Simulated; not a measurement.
# Cr2S4, r2SCAN +U with spin-orbit coupling: a self-consistent calculation at fixed positions

Program: an electronic-structure code (development build), plane waves with its own PAW datasets. The cell is a known structure type with other elements put in, at an estimated volume. It was generated, and needn't be a real material.

## Input

Lengths are in Å, energies in eV and positions fractional. Keys for the starting density, mixing and convergence are left out.

```yaml
crystal:
  lattice:
    - [1.667943, 2.888964, 0.0]
    - [-1.667943, 2.888964, 5.588615]
    - [3.335886, 0.0, 5.588615]
  atoms:
    - { symbol: Cr, position: [0.0, 0.0, 0.0], spin: 3, spin_axis: [0.51254, 0.0, 0.85866] }
    - { symbol: Cr, position: [0.5, 0.5, 0.5], spin: 3, spin_axis: [0.51254, 0.0, 0.85866] }
    - { symbol: S, position: [0.375, 0.2917, 0.9583] }
    - { symbol: S, position: [0.875, 0.7917, 0.4583] }
    - { symbol: S, position: [0.125, 0.2083, 0.5417] }
    - { symbol: S, position: [0.625, 0.7083, 0.0417] }
kpoints:
  mp_grid: { grid: [6, 4, 4], shift: [0.0, 0.0, 0.0] }
magnetization:
  noncollinear: true
  spin_orbit: true
scf:
  occupations: { method: fermi_dirac }
hamiltonian:
  pseudopotentials: { kind: paw_fr }
  xc: r2scan
  hubbard:
    projectors: all-electron-ortho-atomic
    sites: [{ species: Cr, l: d, u_eff: 1.05 }]
basis:
  ecutwfc: 500
```

## Result

- Free energy: -10388.4160 eV per cell, -1731.4027 eV per atom (its zero depends on the PAW datasets)
- Energy extrapolated to zero smearing: -10388.3661 eV per cell
- Valence electrons: 52
- k-points at the start of the run: 52
- Spin: spinor wavefunctions
- Total spin moment of the cell: about (2.2, 0.0, 3.8) μB

Electrons near each atom are the smooth valence density's integral over a sphere (radii in Å: Cr 1.40, S 1.32). The spheres may overlap, only waves up to 11 Å⁻¹ are summed, and the values aren't ionic charges. The spin moments are the program's own, under a smooth weight round each atom that overlaps its neighbours', so an atom can show some of a neighbour's spin and they needn't add up to the total.

| Atom | Electrons | Spin moment (x, y, z), μB |
|---|---|---|
| Cr 1 | 13.53 | 1.30, 0.00, 2.18 |
| Cr 2 | 13.53 | 1.30, 0.00, 2.18 |
| S 3 | 5.32 | -0.11, 0.00, -0.18 |
| S 4 | 5.32 | -0.11, 0.00, -0.18 |
| S 5 | 5.32 | -0.11, 0.00, -0.18 |
| S 6 | 5.32 | -0.11, 0.00, -0.18 |

Eigenvalues of the Hubbard occupation matrices (spin and orbital together):

- Cr 1 3d: 0.09 0.10 0.10 0.32 0.32 0.54 0.54 0.92 0.92 0.93
- Cr 2 3d: 0.09 0.10 0.10 0.32 0.32 0.54 0.54 0.92 0.92 0.93

Long-wave Fourier components of the smooth valence density, as the integral over the cell of the density times exp(-iG·r), in electrons:

| h k l | d, Å | Re | Im |
|---|---|---|---|
| 0 1 1 | 5.589 | 24.3 | 0.00 |
| 1 1 0 | 2.889 | 13.3 | 0.00 |
| 0 1 -1 | 2.889 | 13.3 | 0.00 |
| 1 0 1 | 2.889 | 13.3 | 0.00 |
| 0 2 2 | 2.794 | 8.78 | 0.00 |
| 1 0 -1 | 2.566 | 10.1 | 0.00 |
| 1 2 1 | 2.566 | 23.1 | 0.00 |
| 0 0 2 | 2.566 | 23.1 | 0.00 |
| 1 -1 0 | 2.566 | 23.1 | 0.00 |
| 0 2 0 | 2.566 | 10.1 | 0.00 |
| 1 1 2 | 2.566 | 10.1 | 0.00 |
| 1 -1 -2 | 2.009 | 14.7 | 0.00 |
| 1 3 2 | 2.009 | 15.0 | 0.00 |
| 1 -2 -1 | 2.009 | 15.0 | 0.00 |

This state isn't known to be the ground state.
